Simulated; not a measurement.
# ThTi2O6, PBE: a self-consistent calculation at fixed positions

Program: an electronic-structure code (development build), plane waves with its own PAW datasets. The cell is strained, with displaced atoms. It was generated, and needn't be a real material.

## Input

Lengths are in Å, energies in eV and positions fractional. Keys for the starting density, mixing and convergence are left out.

```yaml
crystal:
  lattice:
    - [-0.066675, 3.889204, 0.018599]
    - [5.134208, -2.030186, -0.063692]
    - [-1.542496, 1.941096, -6.273347]
  atoms:
    - { symbol: Th, position: [0.977789, 0.990407, 0.003024] }
    - { symbol: Ti, position: [0.784156, 0.243791, 0.61285] }
    - { symbol: Ti, position: [0.147123, 0.754815, 0.401436] }
    - { symbol: O, position: [0.977062, 0.621712, 0.677223] }
    - { symbol: O, position: [0.021783, 0.37279, 0.308057] }
    - { symbol: O, position: [0.654186, 0.207978, 0.903592] }
    - { symbol: O, position: [0.355983, 0.795437, 0.114159] }
    - { symbol: O, position: [0.282752, 0.174383, 0.590832] }
    - { symbol: O, position: [0.707145, 0.832751, 0.408896] }
kpoints:
  mp_grid: { grid: [5, 4, 3], shift: [0.5, 0.0, 0.5] }
magnetization:
  spin_polarized: true
scf:
  occupations: { method: methfessel_paxton, width: 0.0152 }
hamiltonian:
  pseudopotentials: { kind: paw }
  xc: pbe
basis:
  ecutwfc: 420
```

## Result

- Free energy: -21652.0474 eV per cell, -2405.7830 eV per atom (its zero depends on the PAW datasets)
- Energy extrapolated to zero smearing: -21652.0474 eV per cell
- Valence electrons: 72
- k-points at the start of the run: 31
- Spin: collinear, with every site's spin moment under 0.01 μB

Electrons near each atom are the smooth valence density's integral over a sphere (radii in Å: Th 1.40, Ti 1.40, O 0.95). The spheres may overlap, only waves up to 11 Å⁻¹ are summed, and the values aren't ionic charges.

| Atom | Electrons |
|---|---|
| Th 1 | 8.52 |
| Ti 2 | 11.69 |
| Ti 3 | 11.72 |
| O 4 | 5.71 |
| O 5 | 5.67 |
| O 6 | 5.70 |
| O 7 | 5.74 |
| O 8 | 5.70 |
| O 9 | 5.70 |

Long-wave Fourier components of the smooth valence density, as its integral over the cell times exp(-iG·r), in electrons:

| h k l | d, Å | Re | Im |
|---|---|---|---|
| 0 0 1 | 6.298 | -12.5 | -0.21 |
| 0 1 0 | 4.970 | 8.45 | 0.14 |
| 0 1 -1 | 4.410 | -8.28 | -0.31 |
| 1 -1 1 | 3.590 | 13.8 | 2.04 |
| 0 1 1 | 3.536 | 19.6 | -0.93 |
| 1 0 0 | 3.525 | 13.0 | 2.28 |
| 1 -1 0 | 3.451 | -16.7 | -1.89 |
| 1 0 1 | 3.364 | -16.2 | -0.99 |
| 0 0 2 | 3.149 | 7.54 | -1.32 |
| 0 1 -2 | 2.978 | 18.5 | 0.72 |
| 1 -1 2 | 2.868 | 3.38 | 0.15 |
| 1 0 -1 | 2.851 | 1.57 | 1.37 |
| 1 -1 -1 | 2.665 | -4.93 | 3.10 |
| 1 0 2 | 2.611 | -4.87 | 2.27 |

This state isn't known to be the ground state.
